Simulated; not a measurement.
# N2Nb2Cr2, PBE: a self-consistent calculation at fixed positions

Program: an electronic-structure code (development build), plane waves with its own PAW datasets. The cell is disordered. It was generated, and needn't be a real material.

## Input

Lengths are in Å, energies in eV and positions fractional. Keys for the starting density, mixing and convergence are left out.

```yaml
crystal:
  lattice:
    - [4.422478, -0.84487, 0.138969]
    - [0.546196, 4.205974, -0.772231]
    - [0.138146, -0.176474, 3.866534]
  atoms:
    - { symbol: "N", position: [0.564448, 0.953115, 0.086802] }
    - { symbol: "N", position: [0.030323, 0.270408, 0.175371] }
    - { symbol: Nb, position: [0.298404, 0.162864, 0.552056] }
    - { symbol: Nb, position: [0.132081, 0.737131, 0.950795] }
    - { symbol: Cr, position: [0.646506, 0.725769, 0.585965] }
    - { symbol: Cr, position: [0.660593, 0.3938, 0.00873] }
kpoints:
  mp_grid: { grid: [4, 4, 5], shift: [0.0, 0.0, 0.0] }
magnetization:
  spin_polarized: false
scf:
  occupations: { method: fermi_dirac }
  lower_state_search: "off"
hamiltonian:
  pseudopotentials: { kind: paw }
  xc: pbe
basis:
  ecutwfc: 420
```

## Result

- Free energy: -16625.9697 eV per cell, -2770.9950 eV per atom (its zero depends on the PAW datasets)
- Energy extrapolated to zero smearing: -16625.8821 eV per cell
- Valence electrons: 64
- k-points at the start of the run: 42
- Spin: not polarised

Electrons near each atom are the smooth valence density's integral over a sphere (radii in Å: N 1.02, Nb 1.40, Cr 1.40). The spheres may overlap, only waves up to 11 Å⁻¹ are summed, and the values aren't ionic charges.

| Atom | Electrons |
|---|---|
| N 1 | 4.93 |
| N 2 | 4.81 |
| Nb 3 | 11.81 |
| Nb 4 | 11.70 |
| Cr 5 | 13.92 |
| Cr 6 | 14.15 |

Long-wave Fourier components of the smooth valence density, as the integral over the cell of the density times exp(-iG·r), in electrons:

| h k l | d, Å | Re | Im |
|---|---|---|---|
| 1 0 0 | 4.487 | -9.29 | 3.68 |
| 0 1 0 | 4.202 | -3.21 | 2.59 |
| 0 0 1 | 3.772 | 6.50 | 4.77 |
| 0 1 -1 | 3.166 | 0.37 | -1.60 |
| 1 -1 0 | 3.145 | 4.06 | -9.13 |
| 1 1 0 | 2.994 | -3.86 | -9.41 |
| 1 0 1 | 2.980 | 5.33 | 0.45 |
| 1 0 -1 | 2.803 | 4.51 | 6.79 |
| 1 -1 1 | 2.702 | -13.9 | -3.49 |
| 0 1 1 | 2.548 | -13.3 | -3.71 |
| 1 1 -1 | 2.484 | 18.2 | 7.93 |
| 2 0 0 | 2.243 | -5.41 | -18.4 |
| 1 1 1 | 2.227 | 15.9 | 3.90 |
| 1 -1 -1 | 2.204 | -16.5 | -11.4 |

This state isn't known to be the ground state. Spin polarisation was switched off, and a magnetic state may lie much lower.
